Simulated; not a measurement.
# SeNd, PBE: a self-consistent calculation at fixed positions

Program: an electronic-structure code (development build), plane waves with its own PAW datasets. The cell is strained, with displaced atoms. It was generated, and needn't be a real material.

## Input

Lengths are in Å, energies in eV and positions fractional. Keys for the starting density, mixing and convergence are left out.

```yaml
crystal:
  lattice:
    - [-0.00446, 3.06044, 3.017185]
    - [3.003705, 0.008702, 3.004024]
    - [3.005047, 3.04862, 0.00736]
  atoms:
    - { symbol: Se, position: [0.534646, 0.511938, 0.446518] }
    - { symbol: Nd, position: [0.972527, 0.022351, 0.996045] }
kpoints:
  mp_grid: { grid: [5, 5, 5], shift: [0.0, 0.0, 0.0] }
magnetization:
  spin_polarized: false
scf:
  occupations: { method: fermi_dirac }
  lower_state_search: "off"
hamiltonian:
  pseudopotentials: { kind: paw }
  xc: pbe
basis:
  ecutwfc: 420
```

## Result

- Free energy: -12802.2140 eV per cell, -6401.1070 eV per atom (its zero depends on the PAW datasets)
- Energy extrapolated to zero smearing: -12801.9010 eV per cell
- Valence electrons: 30
- k-points at the start of the run: 63
- Spin: not polarised

Electrons near each atom are the smooth valence density's integral over a sphere (radii in Å: Se 1.40, Nd 1.40). The spheres may overlap, only waves up to 11 Å⁻¹ are summed, and the values aren't ionic charges.

| Atom | Electrons |
|---|---|
| Se 1 | 15.16 |
| Nd 2 | 11.55 |

Long-wave Fourier components of the smooth valence density, as the integral over the cell of the density times exp(-iG·r), in electrons:

| h k l | d, Å | Re | Im |
|---|---|---|---|
| 1 0 0 | 3.500 | -4.00 | 3.95 |
| 1 1 1 | 3.493 | -4.18 | -0.07 |
| 0 0 1 | 3.482 | -3.51 | -3.76 |
| 0 1 0 | 3.479 | -4.22 | -0.20 |
| 1 0 1 | 3.050 | 17.5 | 2.62 |
| 1 1 0 | 3.007 | 17.0 | -2.94 |
| 0 1 1 | 3.007 | 17.1 | 2.06 |
| 2 1 1 | 2.149 | 11.9 | -0.58 |
| 1 -1 0 | 2.142 | 11.8 | -0.02 |
| 1 1 2 | 2.140 | 11.5 | 3.39 |
| 0 1 -1 | 2.134 | 11.3 | -3.93 |
| 1 0 -1 | 2.128 | 10.7 | -3.80 |
| 1 2 1 | 2.124 | 11.9 | -0.57 |
| 2 0 1 | 1.839 | -4.66 | 1.66 |

This state isn't known to be the ground state. Spin polarisation was switched off, and a magnetic state may lie much lower.
